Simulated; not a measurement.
# Ge2P2Au2, r2SCAN: a self-consistent calculation at fixed positions

Program: an electronic-structure code (development build), plane waves with its own PAW datasets. The cell is a known structure type with other elements put in, at an estimated volume. It was generated, and needn't be a real material.

## Input

Lengths are in Å, energies in eV and positions fractional. Keys for the starting density, mixing and convergence are left out.

```yaml
crystal:
  lattice:
    - [4.17553, 0.0, 0.0]
    - [-2.087765, 3.616118, 0.0]
    - [0.0, 0.0, 6.785581]
  atoms:
    - { symbol: Ge, position: [0.3333, 0.6667, 0.2886] }
    - { symbol: Ge, position: [0.6666, 0.3333, 0.7886] }
    - { symbol: P, position: [0.0, 0.0, 0.9941] }
    - { symbol: P, position: [0.0, 0.0, 0.4941] }
    - { symbol: Au, position: [0.3333, 0.6667, 0.7] }
    - { symbol: Au, position: [0.6666, 0.3333, 0.2] }
kpoints:
  mp_grid: { grid: [5, 5, 3], shift: [0.0, 0.0, 0.5] }
magnetization:
  spin_polarized: false
scf:
  occupations: { method: fermi_dirac }
  lower_state_search: "off"
hamiltonian:
  pseudopotentials: { kind: paw }
  xc: r2scan
basis:
  ecutwfc: 500
```

## Result

- Free energy: -36447.7515 eV per cell, -6074.6253 eV per atom (its zero depends on the PAW datasets)
- Energy extrapolated to zero smearing: -36447.7203 eV per cell
- Valence electrons: 76
- k-points at the start of the run: 24
- Spin: not polarised

Electrons near each atom are the smooth valence density's integral over a sphere (radii in Å: Ge 1.40, P 1.39, Au 1.40). The spheres may overlap, only waves up to 11 Å⁻¹ are summed, and the values aren't ionic charges.

| Atom | Electrons |
|---|---|
| Ge 1 | 13.09 |
| Ge 2 | 13.09 |
| P 3 | 4.27 |
| P 4 | 4.27 |
| Au 5 | 18.08 |
| Au 6 | 18.08 |

Long-wave Fourier components of the smooth valence density, as its integral over the cell times exp(-iG·r), in electrons:

| h k l | d, Å | Re | Im |
|---|---|---|---|
| 0 1 0 | 3.616 | -19.2 | 0.00 |
| 1 0 0 | 3.616 | -19.2 | -0.01 |
| 1 -1 0 | 3.616 | -19.2 | -0.01 |
| 0 0 2 | 3.393 | -34.7 | -5.19 |
| 0 1 1 | 3.191 | -3.57 | -10.7 |
| 0 1 -1 | 3.191 | 3.57 | -10.7 |
| 1 0 1 | 3.191 | 3.56 | 10.7 |
| 1 0 -1 | 3.191 | -3.57 | 10.7 |
| 1 -1 1 | 3.191 | -3.56 | -10.7 |
| 1 -1 -1 | 3.191 | 3.57 | -10.7 |
| 0 1 2 | 2.474 | 17.2 | 1.80 |
| 0 1 -2 | 2.474 | 17.2 | -1.80 |
| 1 0 2 | 2.474 | 17.3 | 1.81 |
| 1 0 -2 | 2.474 | 17.3 | -1.80 |

This state isn't known to be the ground state.
